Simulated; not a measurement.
# Sn3I, PBE: a self-consistent calculation at fixed positions

Program: an electronic-structure code (development build), plane waves with its own PAW datasets. The cell is a known structure type with other elements put in, at an estimated volume. It was generated, and needn't be a real material.

## Input

Lengths are in Å, energies in eV and positions fractional. Keys for the starting density, mixing and convergence are left out.

```yaml
crystal:
  lattice:
    - [4.881176, 0.0, 0.0]
    - [0.0, 4.881176, 0.0]
    - [0.0, 0.0, 4.881176]
  atoms:
    - { symbol: Sn, position: [0.0, 0.5, 0.5] }
    - { symbol: Sn, position: [0.5, 0.0, 0.5] }
    - { symbol: Sn, position: [0.5, 0.5, 0.0] }
    - { symbol: I, position: [0.0, 0.0, 0.0] }
kpoints:
  mp_grid: { grid: [4, 4, 4], shift: [0.0, 0.0, 0.0] }
magnetization:
  spin_polarized: false
scf:
  occupations: { method: methfessel_paxton, width: 0.2471 }
  lower_state_search: "off"
hamiltonian:
  pseudopotentials: { kind: paw }
  xc: pbe
basis:
  ecutwfc: 420
```

## Result

- Free energy: -25584.6866 eV per cell, -6396.1717 eV per atom (its zero depends on the PAW datasets)
- Energy extrapolated to zero smearing: -25584.6908 eV per cell
- Valence electrons: 59
- k-points at the start of the run: 10
- Spin: not polarised

Electrons near each atom are the smooth valence density's integral over a sphere (radii in Å: Sn 1.40, I 1.40). The spheres may overlap, only waves up to 11 Å⁻¹ are summed, and the values aren't ionic charges.

| Atom | Electrons |
|---|---|
| Sn 1 | 12.06 |
| Sn 2 | 12.06 |
| Sn 3 | 12.06 |
| I 4 | 15.06 |

Long-wave Fourier components of the smooth valence density, as its integral over the cell times exp(-iG·r), in electrons:

| h k l | d, Å | Re | Im |
|---|---|---|---|
| 0 0 1 | 4.881 | 2.55 | 0.00 |
| 0 1 0 | 4.881 | 2.55 | 0.00 |
| 1 0 0 | 4.881 | 2.55 | 0.00 |
| 0 1 1 | 3.451 | 2.28 | 0.00 |
| 0 1 -1 | 3.451 | 2.28 | 0.00 |
| 1 0 1 | 3.451 | 2.28 | 0.00 |
| 1 0 -1 | 3.451 | 2.28 | 0.00 |
| 1 1 0 | 3.451 | 2.28 | 0.00 |
| 1 -1 0 | 3.451 | 2.28 | 0.00 |
| 1 1 1 | 2.818 | 32.5 | 0.00 |
| 1 1 -1 | 2.818 | 32.5 | 0.00 |
| 1 -1 1 | 2.818 | 32.5 | 0.00 |
| 1 -1 -1 | 2.818 | 32.5 | 0.00 |
| 0 0 2 | 2.441 | 28.1 | 0.00 |

This state isn't known to be the ground state.
